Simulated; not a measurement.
# S2Tl3EuH6, r2SCAN: a self-consistent calculation at fixed positions

Program: an electronic-structure code (development build), plane waves with its own PAW datasets. The cell is a known structure type with other elements put in, then strained and with its atoms displaced. It was generated, and needn't be a real material.

## Input

Lengths are in Å, energies in eV and positions fractional. Keys for the starting density, mixing and convergence are left out.

```yaml
crystal:
  lattice:
    - [2.896571, 4.979263, -0.001104]
    - [-2.786818, 4.915897, 0.050621]
    - [-0.065218, 0.036047, 7.145095]
  atoms:
    - { symbol: S, position: [0.31927, 0.328304, 0.185415] }
    - { symbol: S, position: [0.640159, 0.720007, 0.814618] }
    - { symbol: Tl, position: [0.332123, 0.318984, 0.642943] }
    - { symbol: Tl, position: [0.684268, 0.649587, 0.390317] }
    - { symbol: Eu, position: [0.989957, 0.982224, 0.493292] }
    - { symbol: H, position: [0.173402, 0.163161, 0.266924] }
    - { symbol: H, position: [0.600046, 0.174963, 0.276578] }
    - { symbol: H, position: [0.191927, 0.626538, 0.271541] }
    - { symbol: H, position: [0.397311, 0.814649, 0.700811] }
    - { symbol: H, position: [0.74885, 0.797468, 0.723225] }
    - { symbol: H, position: [0.799991, 0.408943, 0.728297] }
    - { symbol: Tl, position: [0.992758, 0.994565, 0.992893] }
kpoints:
  mp_grid: { grid: [4, 4, 3], shift: [0.5, 0.0, 0.5] }
magnetization:
  spin_polarized: false
scf:
  occupations: { method: fermi_dirac }
  lower_state_search: standard
hamiltonian:
  pseudopotentials: { kind: paw }
  xc: r2scan
basis:
  ecutwfc: 500
```

## Result

- Free energy: -45049.4772 eV per cell, -3754.1231 eV per atom (its zero depends on the PAW datasets)
- Energy extrapolated to zero smearing: -45049.3304 eV per cell
- Valence electrons: 74
- k-points at the start of the run: 24
- Spin: not polarised

Electrons near each atom are the smooth valence density's integral over a sphere (radii in Å: S 1.32, Tl 1.40, Eu 1.40, H 0.66). The spheres may overlap, only waves up to 11 Å⁻¹ are summed, and the values aren't ionic charges.

| Atom | Electrons |
|---|---|
| S 1 | 5.37 |
| S 2 | 5.87 |
| Tl 3 | 11.26 |
| Tl 4 | 11.29 |
| Eu 5 | 14.77 |
| H 6 | 0.61 |
| H 7 | 0.63 |
| H 8 | 0.62 |
| H 9 | 0.69 |
| H 10 | 1.04 |
| H 11 | 0.60 |
| Tl 12 | 11.20 |

Long-wave Fourier components of the smooth valence density, as its integral over the cell times exp(-iG·r), in electrons:

| h k l | d, Å | Re | Im |
|---|---|---|---|
| 0 0 1 | 7.144 | -16.4 | 1.47 |
| 1 0 0 | 4.975 | 9.33 | 1.25 |
| 1 1 0 | 4.947 | 6.46 | 2.16 |
| 0 1 0 | 4.880 | 10.3 | 1.41 |
| 1 0 -1 | 4.104 | -2.43 | 0.37 |
| 1 1 1 | 4.087 | -1.19 | -1.54 |
| 0 1 1 | 4.069 | 5.43 | -0.64 |
| 1 0 1 | 4.062 | 4.72 | -4.42 |
| 1 1 -1 | 4.047 | 5.14 | 2.18 |
| 0 1 -1 | 3.991 | -0.51 | -2.39 |
| 0 0 2 | 3.572 | 10.3 | 1.52 |
| 1 0 -2 | 2.917 | 32.5 | 1.71 |
| 0 1 2 | 2.912 | 2.68 | 4.26 |
| 1 1 2 | 2.910 | 31.0 | 1.94 |

This state isn't known to be the ground state.
